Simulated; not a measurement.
# Mo6Os2, r2SCAN: a self-consistent calculation at fixed positions

Program: an electronic-structure code (development build), plane waves with its own PAW datasets. The cell is a known structure type with other elements put in, at an estimated volume. It was generated, and needn't be a real material.

## Input

Lengths are in Å, energies in eV and positions fractional. Keys for the starting density, mixing and convergence are left out.

```yaml
crystal:
  lattice:
    - [5.012547, 0.0, 0.0]
    - [0.0, 5.012547, 0.0]
    - [0.0, 0.0, 5.012547]
  atoms:
    - { symbol: Mo, position: [0.25, 0.0, 0.5] }
    - { symbol: Mo, position: [0.5, 0.75, 0.0] }
    - { symbol: Mo, position: [0.75, 0.0, 0.5] }
    - { symbol: Mo, position: [0.5, 0.25, 0.0] }
    - { symbol: Mo, position: [0.0, 0.5, 0.75] }
    - { symbol: Mo, position: [0.0, 0.5, 0.25] }
    - { symbol: Os, position: [0.0, 0.0, 0.0] }
    - { symbol: Os, position: [0.5, 0.5, 0.5] }
kpoints:
  mp_grid: { grid: [4, 4, 4], shift: [0.5, 0.5, 0.5] }
magnetization:
  spin_polarized: false
scf:
  occupations: { method: fermi_dirac, width: 0.1108 }
  lower_state_search: "off"
hamiltonian:
  pseudopotentials: { kind: paw }
  xc: r2scan
basis:
  ecutwfc: 500
```

## Result

- Free energy: -52601.0767 eV per cell, -6575.1346 eV per atom (its zero depends on the PAW datasets)
- Energy extrapolated to zero smearing: -52600.9460 eV per cell
- Valence electrons: 116
- k-points at the start of the run: 4
- Spin: not polarised

Electrons near each atom are the smooth valence density's integral over a sphere (radii in Å: Mo 1.40, Os 1.40). The spheres may overlap, only waves up to 11 Å⁻¹ are summed, and the values aren't ionic charges.

| Atom | Electrons |
|---|---|
| Mo 1 | 12.83 |
| Mo 2 | 12.83 |
| Mo 3 | 12.83 |
| Mo 4 | 12.83 |
| Mo 5 | 12.83 |
| Mo 6 | 12.83 |
| Os 7 | 15.01 |
| Os 8 | 15.01 |

Long-wave Fourier components of the smooth valence density, as its integral over the cell times exp(-iG·r), in electrons:

| h k l | d, Å | Re | Im |
|---|---|---|---|
| 0 1 1 | 3.544 | 3.14 | 0.00 |
| 0 1 -1 | 3.544 | 3.14 | 0.00 |
| 1 0 1 | 3.544 | 3.14 | 0.00 |
| 1 0 -1 | 3.544 | 3.14 | 0.00 |
| 1 1 0 | 3.544 | 3.14 | 0.00 |
| 1 -1 0 | 3.544 | 3.14 | 0.00 |
| 0 0 2 | 2.506 | 27.2 | 0.00 |
| 0 2 0 | 2.506 | 27.2 | 0.00 |
| 2 0 0 | 2.506 | 27.2 | 0.00 |
| 0 1 2 | 2.242 | 20.9 | 0.00 |
| 0 1 -2 | 2.242 | 20.9 | 0.00 |
| 0 2 1 | 2.242 | -20.9 | 0.00 |
| 0 2 -1 | 2.242 | -20.9 | 0.00 |
| 1 0 2 | 2.242 | -20.9 | 0.00 |

This state isn't known to be the ground state.
